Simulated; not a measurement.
# TiO2La2Br2, PBE: a self-consistent calculation at fixed positions

Program: an electronic-structure code (development build), plane waves with its own PAW datasets. The cell is a known structure type with other elements put in, at an estimated volume. It was generated, and needn't be a real material.

## Input

Lengths are in Å, energies in eV and positions fractional. Keys for the starting density, mixing and convergence are left out.

```yaml
crystal:
  lattice:
    - [0.0, 3.98393, 0.0]
    - [3.98393, 0.0, 0.0]
    - [1.991965, 1.991965, -8.874654]
  atoms:
    - { symbol: Ti, position: [0.0, 0.0, 0.0], spin: 1.0 }
    - { symbol: O, position: [0.5, 0.0, 0.0] }
    - { symbol: O, position: [0.0, 0.5, 0.0] }
    - { symbol: La, position: [0.4097, 0.4097, 0.1806] }
    - { symbol: La, position: [0.5903, 0.5903, 0.8194] }
    - { symbol: Br, position: [0.1707, 0.1707, 0.6586] }
    - { symbol: Br, position: [0.8293, 0.8293, 0.3414] }
kpoints:
  mp_grid: { grid: [5, 5, 2], shift: [0.0, 0.0, 0.0] }
magnetization:
  spin_polarized: true
scf:
  occupations: { method: fermi_dirac }
hamiltonian:
  pseudopotentials: { kind: paw }
  xc: pbe
basis:
  ecutwfc: 420
```

## Result

- Free energy: -21710.8538 eV per cell, -3101.5505 eV per atom (its zero depends on the PAW datasets)
- Energy extrapolated to zero smearing: -21710.7678 eV per cell
- Valence electrons: 60
- k-points at the start of the run: 18
- Spin: collinear, with every site's spin moment under 0.01 μB

Electrons near each atom are the smooth valence density's integral over a sphere (radii in Å: Ti 1.40, O 0.95, La 1.40, Br 1.40). The spheres may overlap, only waves up to 11 Å⁻¹ are summed, and the values aren't ionic charges.

| Atom | Electrons |
|---|---|
| Ti 1 | 11.71 |
| O 2 | 5.76 |
| O 3 | 5.76 |
| La 4 | 8.37 |
| La 5 | 8.37 |
| Br 6 | 6.13 |
| Br 7 | 6.13 |

Long-wave Fourier components of the smooth valence density, as its integral over the cell times exp(-iG·r), in electrons:

| h k l | d, Å | Re | Im |
|---|---|---|---|
| 0 0 1 | 8.875 | 24.1 | 0.00 |
| 0 0 2 | 4.437 | 7.66 | 0.00 |
| 0 1 0 | 3.887 | 2.86 | 0.00 |
| 0 1 1 | 3.887 | 2.86 | 0.00 |
| 1 0 0 | 3.887 | 2.86 | 0.00 |
| 1 0 1 | 3.887 | 2.86 | 0.00 |
| 0 1 2 | 3.305 | 2.28 | 0.00 |
| 0 1 -1 | 3.305 | 2.28 | 0.00 |
| 1 0 2 | 3.305 | 2.28 | 0.00 |
| 1 0 -1 | 3.305 | 2.28 | 0.00 |
| 0 0 3 | 2.958 | 13.9 | 0.00 |
| 1 1 1 | 2.817 | 10.7 | 0.00 |
| 1 -1 0 | 2.817 | 10.7 | 0.00 |
| 1 1 0 | 2.685 | -1.17 | 0.00 |

This state isn't known to be the ground state.
